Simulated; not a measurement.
# Rh3BGd, a composed functional: a self-consistent calculation at fixed positions

Program: an electronic-structure code (development build), plane waves with its own PAW datasets. The cell is strained, with displaced atoms. It was generated, and needn't be a real material.

## Input

Lengths are in Å, energies in eV and positions fractional. Keys for the starting density, mixing and convergence are left out.

```yaml
crystal:
  lattice:
    - [4.180009, 0.005474, 0.009862]
    - [0.005474, 4.238726, -0.002002]
    - [0.009862, -0.002002, 4.225139]
  atoms:
    - { symbol: Rh, position: [0.996786, 0.467555, 0.484342], spin: 1.0 }
    - { symbol: Rh, position: [0.49428, 0.004744, 0.510893], spin: 1.0 }
    - { symbol: Rh, position: [0.465164, 0.495521, 0.020322], spin: 1.0 }
    - { symbol: B, position: [0.500224, 0.459335, 0.525365] }
    - { symbol: Gd, position: [0.001001, 0.993028, 0.986882], spin: 7.0 }
kpoints:
  mp_grid: { grid: [3, 3, 3], shift: [0, 0, 0] }
magnetization:
  spin_polarized: true
scf:
  occupations: { method: fermi_dirac }
hamiltonian:
  pseudopotentials: { kind: paw }
  xc:
    exchange: pbe
    correlation: pbe
    exx: { coeff: 0.171, omega: 0.315 }
basis:
  ecutwfc: 420
```

## Result

The hybrid ran on the mesh above. Its free energy and density were then corrected to a 4×4×4 mesh, by adding the change that a PBE run showed between the two meshes.

- Free energy: -28706.4655 eV per cell, -5741.2931 eV per atom (its zero depends on the PAW datasets)
- Valence electrons: 72
- k-points at the start of the run: 14
- Spin: collinear
- Total spin moment of the cell: about 6.9 μB

Electrons near each atom are the smooth valence density's integral over a sphere (radii in Å: Rh 1.40, B 1.15, Gd 1.40). The spheres may overlap, only waves up to 11 Å⁻¹ are summed, and the values aren't ionic charges. The spin moments are the program's own, from other spheres that don't overlap.

| Atom | Electrons | Spin moment, μB |
|---|---|---|
| Rh 1 | 16.51 | -0.08 |
| Rh 2 | 16.53 | -0.08 |
| Rh 3 | 16.48 | -0.09 |
| B 4 | 3.43 | 0.01 |
| Gd 5 | 15.79 | 7.02 |

Long-wave Fourier components of the smooth valence density, as its integral over the cell times exp(-iG·r), in electrons:

| h k l | d, Å | Re | Im |
|---|---|---|---|
| 0 1 0 | 4.239 | -1.81 | -3.44 |
| 0 0 1 | 4.225 | -2.17 | -0.69 |
| 1 0 0 | 4.180 | -1.80 | -3.18 |
| 0 1 -1 | 2.994 | 0.90 | -0.77 |
| 0 1 1 | 2.991 | 0.49 | 6.77 |
| 1 1 0 | 2.980 | 0.84 | 0.92 |
| 1 0 1 | 2.978 | 1.00 | -2.03 |
| 1 -1 0 | 2.972 | 0.89 | 2.37 |
| 1 0 -1 | 2.965 | 1.49 | -2.38 |
| 1 1 1 | 2.438 | 33.0 | 4.13 |
| 1 -1 1 | 2.436 | 33.6 | 0.46 |
| 1 1 -1 | 2.432 | 32.9 | 4.15 |
| 1 -1 -1 | 2.426 | 32.5 | 0.49 |
| 0 2 0 | 2.119 | 28.7 | 3.75 |

This state isn't known to be the ground state.
